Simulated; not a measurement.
# Pb4O4H4I4, a composed functional: a self-consistent calculation at fixed positions

Program: an electronic-structure code (development build), plane waves with its own PAW datasets. The cell is a known structure type with other elements put in, at an estimated volume, with no exact symmetry. It was generated, and needn't be a real material.

## Input

Lengths are in Å, energies in eV and positions fractional. Keys for the starting density, mixing and convergence are left out.

```yaml
crystal:
  lattice:
    - [7.78020305, -0.0238211, 0.00828948]
    - [-0.01281966, 4.01983786, 0.11080114]
    - [0.01109458, 0.27557206, 10.24963151]
  atoms:
    - { symbol: Pb, position: [0.822562, 0.249701, 0.580258] }
    - { symbol: Pb, position: [0.681127, 0.759394, 0.078825] }
    - { symbol: Pb, position: [0.318987, 0.24233, 0.916384] }
    - { symbol: Pb, position: [0.182393, 0.754799, 0.418577] }
    - { symbol: O, position: [0.882669, 0.753474, 0.475237] }
    - { symbol: O, position: [0.619295, 0.250068, 0.97548] }
    - { symbol: O, position: [0.380575, 0.751693, 0.025468] }
    - { symbol: O, position: [0.120395, 0.24058, 0.5271] }
    - { symbol: H, position: [0.763705, 0.752987, 0.410567] }
    - { symbol: H, position: [0.742734, 0.250599, 0.911209] }
    - { symbol: H, position: [0.256849, 0.75742, 0.091651] }
    - { symbol: H, position: [0.237406, 0.245024, 0.587118] }
    - { symbol: I, position: [0.548216, 0.25272, 0.320896] }
    - { symbol: I, position: [0.947949, 0.745622, 0.821035] }
    - { symbol: I, position: [0.045491, 0.247372, 0.180026] }
    - { symbol: I, position: [0.452446, 0.75086, 0.67855] }
kpoints:
  mp_grid: { grid: [3, 5, 2], shift: [0.5, 0.5, 0.5] }
magnetization:
  spin_polarized: false
scf:
  occupations: { method: fermi_dirac }
  lower_state_search: "off"
hamiltonian:
  pseudopotentials: { kind: paw }
  xc: { exchange: pbe, correlation: pbe }
basis:
  ecutwfc: 420
```

## Result

- Free energy: -80012.6997 eV per cell, -5000.7937 eV per atom (its zero depends on the PAW datasets)
- Energy extrapolated to zero smearing: -80012.6997 eV per cell
- Valence electrons: 152
- k-points at the start of the run: 15
- Spin: not polarised

Electrons near each atom are the smooth valence density's integral over a sphere (radii in Å: Pb 1.40, O 0.95, H 0.66, I 1.40). The spheres may overlap, only waves up to 11 Å⁻¹ are summed, and the values aren't ionic charges.

| Atom | Electrons |
|---|---|
| Pb 1 | 11.92 |
| Pb 2 | 11.92 |
| Pb 3 | 11.90 |
| Pb 4 | 11.90 |
| O 5 | 5.71 |
| O 6 | 5.70 |
| O 7 | 5.68 |
| O 8 | 5.73 |
| H 9 | 0.71 |
| H 10 | 0.68 |
| H 11 | 0.66 |
| H 12 | 0.77 |
| I 13 | 15.12 |
| I 14 | 15.12 |
| I 15 | 15.12 |
| I 16 | 15.12 |

Long-wave Fourier components of the smooth valence density, as its integral over the cell times exp(-iG·r), in electrons:

| h k l | d, Å | Re | Im |
|---|---|---|---|
| 0 0 1 | 10.238 | -0.15 | 0.21 |
| 1 0 0 | 7.780 | 0.18 | 0.43 |
| 1 0 1 | 6.202 | -9.37 | 0.47 |
| 1 0 -1 | 6.187 | -9.26 | 0.74 |
| 0 0 2 | 5.119 | 9.57 | 0.25 |
| 1 0 2 | 4.281 | 11.6 | -0.19 |
| 1 0 -2 | 4.272 | -11.6 | 0.48 |
| 0 1 0 | 4.015 | 1.54 | 0.00 |
| 2 0 0 | 3.890 | 15.2 | 1.11 |
| 0 1 1 | 3.809 | -21.1 | -0.20 |
| 0 1 -1 | 3.671 | 21.0 | 0.55 |
| 2 0 1 | 3.639 | -34.4 | -0.45 |
| 2 0 -1 | 3.634 | 33.6 | 0.38 |
| 1 -1 0 | 3.577 | 0.14 | -0.25 |

This state isn't known to be the ground state.
